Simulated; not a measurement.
# BrPt3, r2SCAN: a self-consistent calculation at fixed positions

Program: an electronic-structure code (development build), plane waves with its own PAW datasets. The cell is a known structure type with other elements put in, at an estimated volume. It was generated, and needn't be a real material.

## Input

Lengths are in Å, energies in eV and positions fractional. Keys for the starting density, mixing and convergence are left out.

```yaml
crystal:
  lattice:
    - [4.08036, 0.0, 0.0]
    - [0.0, 4.08036, 0.0]
    - [0.0, 0.0, 4.08036]
  atoms:
    - { symbol: Br, position: [0.0, 0.0, 0.0] }
    - { symbol: Pt, position: [0.0, 0.5, 0.5] }
    - { symbol: Pt, position: [0.5, 0.0, 0.5] }
    - { symbol: Pt, position: [0.5, 0.5, 0.0] }
kpoints:
  mp_grid: { grid: [5, 5, 5], shift: [0.0, 0.0, 0.0] }
magnetization:
  spin_polarized: false
scf:
  occupations: { method: fermi_dirac }
  lower_state_search: "off"
hamiltonian:
  pseudopotentials: { kind: paw }
  xc: r2scan
basis:
  ecutwfc: 500
```

## Result

- Free energy: -40399.9492 eV per cell, -10099.9873 eV per atom (its zero depends on the PAW datasets)
- Energy extrapolated to zero smearing: -40399.8361 eV per cell
- Valence electrons: 61
- k-points at the start of the run: 10
- Spin: not polarised

Electrons near each atom are the smooth valence density's integral over a sphere (radii in Å: Br 1.40, Pt 1.40). The spheres may overlap, only waves up to 11 Å⁻¹ are summed, and the values aren't ionic charges.

| Atom | Electrons |
|---|---|
| Br 1 | 6.11 |
| Pt 2 | 16.88 |
| Pt 3 | 16.88 |
| Pt 4 | 16.88 |

Long-wave Fourier components of the smooth valence density, as its integral over the cell times exp(-iG·r), in electrons:

| h k l | d, Å | Re | Im |
|---|---|---|---|
| 0 0 1 | 4.080 | -9.37 | 0.00 |
| 0 1 0 | 4.080 | -9.37 | 0.00 |
| 1 0 0 | 4.080 | -9.37 | 0.00 |
| 0 1 1 | 2.885 | -7.89 | 0.00 |
| 0 1 -1 | 2.885 | -7.89 | 0.00 |
| 1 0 1 | 2.885 | -7.89 | 0.00 |
| 1 0 -1 | 2.885 | -7.89 | 0.00 |
| 1 1 0 | 2.885 | -7.89 | 0.00 |
| 1 -1 0 | 2.885 | -7.89 | 0.00 |
| 1 1 1 | 2.356 | 26.3 | 0.00 |
| 1 1 -1 | 2.356 | 26.3 | 0.00 |
| 1 -1 1 | 2.356 | 26.3 | 0.00 |
| 1 -1 -1 | 2.356 | 26.3 | 0.00 |
| 0 0 2 | 2.040 | 20.8 | 0.00 |

This state isn't known to be the ground state.
